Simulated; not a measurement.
# K4ZnAs2, r2SCAN: a self-consistent calculation at fixed positions

Program: an electronic-structure code (development build), plane waves with its own PAW datasets. The cell matches entry 8102969 of the Crystallography Open Database, at 0.971 times its volume per atom.

## Input

Lengths are in Å, energies in eV and positions fractional. Keys for the starting density, mixing and convergence are left out.

```yaml
crystal:
  lattice:
    - [2.84815361, 1.64468513, 8.86763484]
    - [-2.84841106, 1.64468513, 8.86763484]
    - [0.00026736, -3.28937026, 8.86763484]
  atoms:
    - { symbol: K, position: [0.2088, 0.2088, 0.2088] }
    - { symbol: K, position: [0.7912, 0.7912, 0.7912] }
    - { symbol: K, position: [0.38479, 0.38479, 0.38479] }
    - { symbol: K, position: [0.61521, 0.61521, 0.61521] }
    - { symbol: Zn, position: [0.0, 0.0, 0.0] }
    - { symbol: As, position: [0.08535, 0.08535, 0.08535] }
    - { symbol: As, position: [0.91465, 0.91465, 0.91465] }
kpoints:
  mp_grid: { grid: [4, 4, 4], shift: [0.5, 0.5, 0.5] }
magnetization:
  spin_polarized: false
scf:
  occupations: { method: methfessel_paxton, width: 0.0387 }
  lower_state_search: "off"
hamiltonian:
  pseudopotentials: { kind: paw }
  xc: r2scan
basis:
  ecutwfc: 500
```

## Result

- Free energy: -19228.8623 eV per cell, -2746.9803 eV per atom (its zero depends on the PAW datasets)
- Energy extrapolated to zero smearing: -19228.8623 eV per cell
- Valence electrons: 78
- k-points at the start of the run: 32
- Spin: not polarised

Electrons near each atom are the smooth valence density's integral over a sphere (radii in Å: K 1.40, Zn 1.40, As 1.40). The spheres may overlap, only waves up to 11 Å⁻¹ are summed, and the values aren't ionic charges.

| Atom | Electrons |
|---|---|
| K 1 | 7.83 |
| K 2 | 7.83 |
| K 3 | 7.83 |
| K 4 | 7.83 |
| Zn 5 | 11.44 |
| As 6 | 14.10 |
| As 7 | 14.10 |

Long-wave Fourier components of the smooth valence density, as its integral over the cell times exp(-iG·r), in electrons:

| h k l | d, Å | Re | Im |
|---|---|---|---|
| 1 1 1 | 8.868 | 8.10 | 0.00 |
| 0 0 1 | 4.851 | 25.8 | 0.00 |
| 0 1 0 | 4.851 | 25.8 | 0.00 |
| 1 0 0 | 4.851 | 25.8 | 0.00 |
| 1 1 0 | 4.626 | 12.2 | 0.00 |
| 1 0 1 | 4.626 | 12.2 | 0.00 |
| 0 1 1 | 4.625 | 12.2 | 0.00 |
| 2 2 2 | 4.434 | -20.2 | 0.00 |
| 1 1 2 | 3.963 | -9.06 | 0.00 |
| 1 2 1 | 3.962 | -9.06 | 0.00 |
| 2 1 1 | 3.962 | -9.06 | 0.00 |
| 2 2 1 | 3.618 | 10.5 | 0.00 |
| 2 1 2 | 3.618 | 10.5 | 0.00 |
| 1 2 2 | 3.618 | 10.5 | 0.00 |

This state isn't known to be the ground state.
